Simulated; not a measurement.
# CoAl3O12La4, PBE +U: a self-consistent calculation at fixed positions

Program: an electronic-structure code (development build), plane waves with its own PAW datasets. The cell is a crystal's, with a point defect. It was generated, and needn't be a real material.

## Input

Lengths are in Å, energies in eV and positions fractional. Keys for the starting density, mixing and convergence are left out.

```yaml
crystal:
  lattice:
    - [3.75910124, 3.75910124, 0.0]
    - [-3.75910124, 3.75910124, 0.0]
    - [0.0, 0.0, 7.51820249]
  atoms:
    - { symbol: Co, position: [0.0, 0.0, 0.0], spin: 4.0 }
    - { symbol: Al, position: [0.0, 0.0, 0.5] }
    - { symbol: Al, position: [0.5, 0.5, 0.0] }
    - { symbol: Al, position: [0.5, 0.5, 0.5] }
    - { symbol: O, position: [0.25, 0.75, 0.0] }
    - { symbol: O, position: [0.25, 0.75, 0.5] }
    - { symbol: O, position: [0.75, 0.25, 0.0] }
    - { symbol: O, position: [0.75, 0.25, 0.5] }
    - { symbol: O, position: [0.25, 0.25, 0.0] }
    - { symbol: O, position: [0.25, 0.25, 0.5] }
    - { symbol: O, position: [0.75, 0.75, 0.0] }
    - { symbol: O, position: [0.75, 0.75, 0.5] }
    - { symbol: O, position: [0.0, 0.0, 0.25] }
    - { symbol: O, position: [0.0, 0.0, 0.75] }
    - { symbol: O, position: [0.5, 0.5, 0.25] }
    - { symbol: O, position: [0.5, 0.5, 0.75] }
    - { symbol: La, position: [0.5, 0.0, 0.25] }
    - { symbol: La, position: [0.5, 0.0, 0.75] }
    - { symbol: La, position: [0.0, 0.5, 0.25] }
    - { symbol: La, position: [0.0, 0.5, 0.75] }
kpoints:
  mp_grid: { grid: [4, 4, 3], shift: [0.0, 0.0, 0.5] }
magnetization:
  spin_polarized: true
scf:
  occupations: { method: fermi_dirac, width: 0.0674 }
hamiltonian:
  pseudopotentials: { kind: paw }
  xc: pbe
  hubbard:
    projectors: all-electron-ortho-atomic
    sites: [{ species: Co, l: d, u_eff: 4.72 }]
basis:
  ecutwfc: 420
```

## Result

- Free energy: -38576.0521 eV per cell, -1928.8026 eV per atom (its zero depends on the PAW datasets)
- Energy extrapolated to zero smearing: -38576.0521 eV per cell
- Valence electrons: 142
- k-points at the start of the run: 26 (the crystal's symmetry wasn't imposed)
- Spin: collinear, with every site's spin moment under 0.01 μB

Electrons near each atom are the smooth valence density's integral over a sphere (radii in Å: Co 1.39, Al 1.40, O 0.95, La 1.40). The spheres may overlap, only waves up to 11 Å⁻¹ are summed, and the values aren't ionic charges.

| Atom | Electrons |
|---|---|
| Co 1 | 18.28 |
| Al 2 | 4.22 |
| Al 3 | 4.22 |
| Al 4 | 4.25 |
| O 5 | 5.79 |
| O 6 | 5.82 |
| O 7 | 5.79 |
| O 8 | 5.82 |
| O 9 | 5.79 |
| O 10 | 5.82 |
| O 11 | 5.79 |
| O 12 | 5.82 |
| O 13 | 5.79 |
| O 14 | 5.79 |
| O 15 | 5.82 |
| O 16 | 5.82 |
| La 17 | 8.20 |
| La 18 | 8.20 |
| La 19 | 8.20 |
| La 20 | 8.20 |

Eigenvalues of the Hubbard occupation matrices (spin up; spin down):

- Co 1 3d: 0.33 0.34 0.99 0.99 0.99; 0.34 0.34 0.99 0.99 0.99

Long-wave Fourier components of the smooth valence density, as its integral over the cell times exp(-iG·r), in electrons:

| h k l | d, Å | Re | Im |
|---|---|---|---|
| 0 0 1 | 7.518 | 13.7 | 0.00 |
| 0 1 0 | 5.316 | 13.4 | 0.00 |
| 1 0 0 | 5.316 | 13.4 | 0.00 |
| 0 1 1 | 4.341 | 13.1 | 0.00 |
| 0 1 -1 | 4.341 | 13.1 | 0.00 |
| 1 0 1 | 4.341 | 13.1 | 0.00 |
| 1 0 -1 | 4.341 | 13.1 | 0.00 |
| 0 0 2 | 3.759 | 14.7 | 0.00 |
| 1 1 0 | 3.759 | 14.7 | 0.00 |
| 1 -1 0 | 3.759 | 14.7 | 0.00 |
| 1 1 1 | 3.362 | 12.4 | 0.00 |
| 1 1 -1 | 3.362 | 12.4 | 0.00 |
| 1 -1 1 | 3.362 | 12.4 | 0.00 |
| 1 -1 -1 | 3.362 | 12.4 | 0.00 |

This state isn't known to be the ground state.
